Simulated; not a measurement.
# YPd3, r2SCAN: a self-consistent calculation at fixed positions

Program: an electronic-structure code (development build), plane waves with its own PAW datasets. The cell is a known structure type with other elements put in, at an estimated volume. It was generated, and needn't be a real material.

## Input

Lengths are in Å, energies in eV and positions fractional. Keys for the starting density, mixing and convergence are left out.

```yaml
crystal:
  lattice:
    - [4.110723, 0.0, 0.0]
    - [0.0, 4.110723, 0.0]
    - [0.0, 0.0, 4.110723]
  atoms:
    - { symbol: "Y", position: [0.0, 0.0, 0.0] }
    - { symbol: Pd, position: [0.0, 0.5, 0.5] }
    - { symbol: Pd, position: [0.5, 0.0, 0.5] }
    - { symbol: Pd, position: [0.5, 0.5, 0.0] }
kpoints:
  mp_grid: { grid: [5, 5, 5], shift: [0.0, 0.0, 0.0] }
magnetization:
  spin_polarized: false
scf:
  occupations: { method: gaussian, width: 0.0309 }
  lower_state_search: "off"
hamiltonian:
  pseudopotentials: { kind: paw }
  xc: r2scan
basis:
  ecutwfc: 500
```

## Result

- Free energy: -24820.5135 eV per cell, -6205.1284 eV per atom (its zero depends on the PAW datasets)
- Energy extrapolated to zero smearing: -24820.5127 eV per cell
- Valence electrons: 65
- k-points at the start of the run: 10
- Spin: not polarised

Electrons near each atom are the smooth valence density's integral over a sphere (radii in Å: Y 1.40, Pd 1.40). The spheres may overlap, only waves up to 11 Å⁻¹ are summed, and the values aren't ionic charges.

| Atom | Electrons |
|---|---|
| Y 1 | 8.99 |
| Pd 2 | 17.37 |
| Pd 3 | 17.37 |
| Pd 4 | 17.37 |

Long-wave Fourier components of the smooth valence density, as its integral over the cell times exp(-iG·r), in electrons:

| h k l | d, Å | Re | Im |
|---|---|---|---|
| 0 0 1 | 4.111 | -7.16 | 0.00 |
| 0 1 0 | 4.111 | -7.16 | 0.00 |
| 1 0 0 | 4.111 | -7.16 | 0.00 |
| 0 1 1 | 2.907 | -6.34 | 0.00 |
| 0 1 -1 | 2.907 | -6.34 | 0.00 |
| 1 0 1 | 2.907 | -6.34 | 0.00 |
| 1 0 -1 | 2.907 | -6.34 | 0.00 |
| 1 1 0 | 2.907 | -6.34 | 0.00 |
| 1 -1 0 | 2.907 | -6.34 | 0.00 |
| 1 1 1 | 2.373 | 31.7 | 0.00 |
| 1 1 -1 | 2.373 | 31.7 | 0.00 |
| 1 -1 1 | 2.373 | 31.7 | 0.00 |
| 1 -1 -1 | 2.373 | 31.7 | 0.00 |
| 0 0 2 | 2.055 | 26.1 | 0.00 |

This state isn't known to be the ground state.
